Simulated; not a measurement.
# O10Sr2CsTa3, PBE: a self-consistent calculation at fixed positions

Program: an electronic-structure code (development build), plane waves with its own PAW datasets. The cell is disordered. It was generated, and needn't be a real material.

## Input

Lengths are in Å, energies in eV and positions fractional. Keys for the starting density, mixing and convergence are left out.

```yaml
crystal:
  lattice:
    - [6.555286, -0.063291, 0.133287]
    - [-0.637831, 6.372995, -0.460129]
    - [-0.613165, 0.510772, 5.677967]
  atoms:
    - { symbol: O, position: [0.416298, 0.383729, 0.62445] }
    - { symbol: O, position: [0.738007, 0.903982, 0.701287] }
    - { symbol: O, position: [0.034589, 0.918078, 0.500014] }
    - { symbol: O, position: [0.274058, 0.851038, 0.475507] }
    - { symbol: Sr, position: [0.85665, 0.569825, 0.594712] }
    - { symbol: Sr, position: [0.32193, 0.104893, 0.913267] }
    - { symbol: O, position: [0.565153, 0.779588, 0.501747] }
    - { symbol: O, position: [0.212133, 0.471047, 0.466355] }
    - { symbol: Cs, position: [0.524699, 0.623689, 0.05321] }
    - { symbol: Ta, position: [0.587216, 0.181925, 0.384363] }
    - { symbol: Ta, position: [0.878739, 0.049638, 0.068986] }
    - { symbol: O, position: [0.187048, 0.767253, 0.734506] }
    - { symbol: O, position: [0.14187, 0.845524, 0.183838] }
    - { symbol: O, position: [0.936403, 0.200612, 0.704959] }
    - { symbol: O, position: [0.191834, 0.461134, 0.758263] }
    - { symbol: Ta, position: [0.015923, 0.499536, 0.112873] }
kpoints:
  mp_grid: { grid: [3, 3, 3], shift: [0.0, 0.5, 0.5] }
magnetization:
  spin_polarized: false
scf:
  occupations: { method: fermi_dirac }
  lower_state_search: "off"
hamiltonian:
  pseudopotentials: { kind: paw }
  xc: pbe
basis:
  ecutwfc: 420
```

## Result

- Free energy: -48199.6597 eV per cell, -3012.4787 eV per atom (its zero depends on the PAW datasets)
- Energy extrapolated to zero smearing: -48199.4290 eV per cell
- Valence electrons: 128
- k-points at the start of the run: 14
- Spin: not polarised

Electrons near each atom are the smooth valence density's integral over a sphere (radii in Å: O 0.95, Sr 1.40, Cs 1.40, Ta 1.40). The spheres may overlap, only waves up to 11 Å⁻¹ are summed, and the values aren't ionic charges.

| Atom | Electrons |
|---|---|
| O 1 | 5.50 |
| O 2 | 5.45 |
| O 3 | 5.41 |
| O 4 | 5.37 |
| Sr 5 | 8.29 |
| Sr 6 | 8.18 |
| O 7 | 5.44 |
| O 8 | 5.47 |
| Cs 9 | 6.77 |
| Ta 10 | 10.75 |
| Ta 11 | 10.86 |
| O 12 | 5.46 |
| O 13 | 5.54 |
| O 14 | 5.41 |
| O 15 | 5.48 |
| Ta 16 | 10.87 |

Long-wave Fourier components of the smooth valence density, as the integral over the cell of the density times exp(-iG·r), in electrons:

| h k l | d, Å | Re | Im |
|---|---|---|---|
| 1 0 0 | 6.493 | 12.7 | -7.48 |
| 0 1 0 | 6.381 | 2.35 | 4.61 |
| 0 0 1 | 5.711 | -11.1 | 6.62 |
| 1 -1 0 | 4.820 | -7.74 | 4.72 |
| 1 0 -1 | 4.481 | 5.50 | -0.81 |
| 1 1 0 | 4.323 | 4.09 | 12.9 |
| 0 1 1 | 4.295 | 2.38 | -8.88 |
| 0 1 -1 | 4.217 | 2.72 | -2.18 |
| 1 0 1 | 4.118 | 14.4 | 0.90 |
| 1 -1 -1 | 3.832 | 9.82 | -4.27 |
| 1 -1 1 | 3.551 | -3.83 | 13.9 |
| 1 1 -1 | 3.522 | -1.83 | -0.42 |
| 1 1 1 | 3.376 | -0.44 | -12.1 |
| 2 0 0 | 3.247 | 1.81 | -3.05 |

This state isn't known to be the ground state.
